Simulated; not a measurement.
# Ir10P5, PBE: a self-consistent calculation at fixed positions

Program: an electronic-structure code (development build), plane waves with its own PAW datasets. The cell is a slab in vacuum. It was generated, and needn't be a real material.

## Input

Lengths are in Å, energies in eV and positions fractional. Keys for the starting density, mixing and convergence are left out.

```yaml
crystal:
  lattice:
    - [3.891641, 0.0, 0.0]
    - [-1.725998, 3.261983, 0.0]
    - [0.0, 0.0, 33.26438404]
  atoms:
    - { symbol: Ir, position: [0.258973, 0.706815, 0.26987254] }
    - { symbol: Ir, position: [0.64418, 0.364796, 0.36911325] }
    - { symbol: Ir, position: [0.103562, 0.104841, 0.46351234] }
    - { symbol: Ir, position: [0.45385, 0.679783, 0.56165221] }
    - { symbol: Ir, position: [0.78467, 0.452315, 0.65142511] }
    - { symbol: Ir, position: [0.999689, 0.078507, 0.31784325] }
    - { symbol: Ir, position: [0.303277, 0.683634, 0.41636176] }
    - { symbol: Ir, position: [0.721368, 0.371655, 0.50764762] }
    - { symbol: Ir, position: [0.09743, 0.008485, 0.60687609] }
    - { symbol: Ir, position: [0.480948, 0.769396, 0.71341801] }
    - { symbol: P, position: [0.30565, 0.692096, 0.34259569] }
    - { symbol: P, position: [0.757018, 0.374453, 0.44353298] }
    - { symbol: P, position: [0.060989, 0.03273, 0.53285705] }
    - { symbol: P, position: [0.448675, 0.750632, 0.63129885] }
    - { symbol: P, position: [0.759492, 0.360689, 0.73012746] }
kpoints:
  mp_grid: { grid: [5, 6, 1], shift: [0.5, 0.5, 0.0] }
magnetization:
  spin_polarized: false
scf:
  occupations: { method: fermi_dirac }
hamiltonian:
  pseudopotentials: { kind: paw }
  xc: pbe
basis:
  ecutwfc: 420
efield:
  axis: 3
  dipole_correction: true
  amplitude: -0.179
```

## Result

- Free energy: -123127.1990 eV per cell, -8208.4799 eV per atom (its zero depends on the PAW datasets)
- Energy extrapolated to zero smearing: -123127.0651 eV per cell
- Valence electrons: 195
- k-points at the start of the run: 15
- Spin: not polarised

Electrons near each atom are the smooth valence density's integral over a sphere (radii in Å: Ir 1.40, P 1.39). The spheres may overlap, only waves up to 11 Å⁻¹ are summed, and the values aren't ionic charges.

| Atom | Electrons |
|---|---|
| Ir 1 | 15.75 |
| Ir 2 | 16.37 |
| Ir 3 | 16.86 |
| Ir 4 | 16.49 |
| Ir 5 | 16.52 |
| Ir 6 | 16.31 |
| Ir 7 | 16.66 |
| Ir 8 | 16.72 |
| Ir 9 | 16.72 |
| Ir 10 | 16.29 |
| P 11 | 5.96 |
| P 12 | 6.72 |
| P 13 | 5.90 |
| P 14 | 6.22 |
| P 15 | 5.39 |

Long-wave Fourier components of the smooth valence density, as its integral over the cell times exp(-iG·r), in electrons:

| h k l | d, Å | Re | Im |
|---|---|---|---|
| 0 0 1 | 33.264 | -127 | -5.21 |
| 0 0 2 | 16.632 | 7.86 | 2.15 |
| 0 0 3 | 11.088 | 36.0 | 3.46 |
| 0 0 4 | 8.316 | -3.30 | -2.21 |
| 0 0 5 | 6.653 | -17.4 | -4.02 |
| 0 0 6 | 5.544 | -1.94 | 7.50 |
| 0 0 7 | 4.752 | 12.9 | -6.94 |
| 0 0 8 | 4.158 | 4.99 | 4.49 |
| 0 0 9 | 3.696 | -14.8 | 0.94 |
| 1 0 0 | 3.440 | -3.91 | -7.85 |
| 1 0 1 | 3.421 | -16.5 | -10.2 |
| 1 0 -1 | 3.421 | 17.0 | 14.6 |
| 1 0 2 | 3.369 | 12.2 | 7.37 |
| 1 0 -2 | 3.369 | -4.65 | -0.91 |

This state isn't known to be the ground state.
